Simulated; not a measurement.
# Te3AlB4, ωPBEh: a self-consistent calculation at fixed positions

Program: an electronic-structure code (development build), plane waves with its own PAW datasets. The cell is a known structure type with other elements put in, at an estimated volume. It was generated, and needn't be a real material.

## Input

Lengths are in Å, energies in eV and positions fractional. Keys for the starting density, mixing and convergence are left out.

```yaml
crystal:
  lattice:
    - [3.634828, 0.0, 0.0]
    - [0.0, 9.770124, 0.0]
    - [0.0, 0.0, 3.610433]
  atoms:
    - { symbol: Te, position: [0.0, 0.312, 0.0] }
    - { symbol: Te, position: [0.0, 0.688, 0.0] }
    - { symbol: Al, position: [0.5, 0.5, 0.5] }
    - { symbol: B, position: [0.5, 0.212, 0.5] }
    - { symbol: B, position: [0.5, 0.788, 0.5] }
    - { symbol: B, position: [0.0, 0.106, 0.5] }
    - { symbol: B, position: [0.0, 0.894, 0.5] }
    - { symbol: Te, position: [0.5, 0.0, 0.0] }
kpoints:
  mp_grid: { grid: [3, 1, 3], shift: [0, 0, 0] }
magnetization:
  spin_polarized: false
scf:
  occupations: { method: fermi_dirac }
hamiltonian:
  pseudopotentials: { kind: paw }
  xc: wpbeh
basis:
  ecutwfc: 420
```

## Result

The hybrid ran on the mesh above. Its free energy and density were then corrected to a 5×2×5 mesh, by adding the change that a PBE run showed between the two meshes.

- Free energy: -22094.4762 eV per cell, -2761.8095 eV per atom (its zero depends on the PAW datasets)
- Valence electrons: 63
- k-points at the start of the run: 4
- Spin: not polarised

Electrons near each atom are the smooth valence density's integral over a sphere (radii in Å: Te 1.40, Al 1.40, B 1.15). The spheres may overlap, only waves up to 11 Å⁻¹ are summed, and the values aren't ionic charges.

| Atom | Electrons |
|---|---|
| Te 1 | 14.01 |
| Te 2 | 14.01 |
| Al 3 | 1.75 |
| B 4 | 2.42 |
| B 5 | 2.42 |
| B 6 | 2.51 |
| B 7 | 2.51 |
| Te 8 | 14.03 |

Long-wave Fourier components of the smooth valence density, as its integral over the cell times exp(-iG·r), in electrons:

| h k l | d, Å | Re | Im |
|---|---|---|---|
| 0 1 0 | 9.770 | 6.70 | 0.00 |
| 0 2 0 | 4.885 | -6.66 | 0.00 |
| 1 0 0 | 3.635 | 9.94 | 0.00 |
| 0 0 1 | 3.610 | 24.7 | 0.00 |
| 1 1 0 | 3.407 | -15.7 | 0.00 |
| 1 -1 0 | 3.407 | -15.7 | 0.00 |
| 0 3 0 | 3.257 | 24.6 | 0.00 |
| 1 2 0 | 2.916 | -19.7 | 0.00 |
| 1 -2 0 | 2.916 | -19.7 | 0.00 |
| 0 2 1 | 2.904 | -2.59 | 0.00 |
| 0 2 -1 | 2.904 | -2.59 | 0.00 |
| 1 0 1 | 2.562 | 8.11 | 0.00 |
| 1 0 -1 | 2.562 | 8.11 | 0.00 |
| 1 1 1 | 2.478 | -14.7 | 0.00 |

This state isn't known to be the ground state.
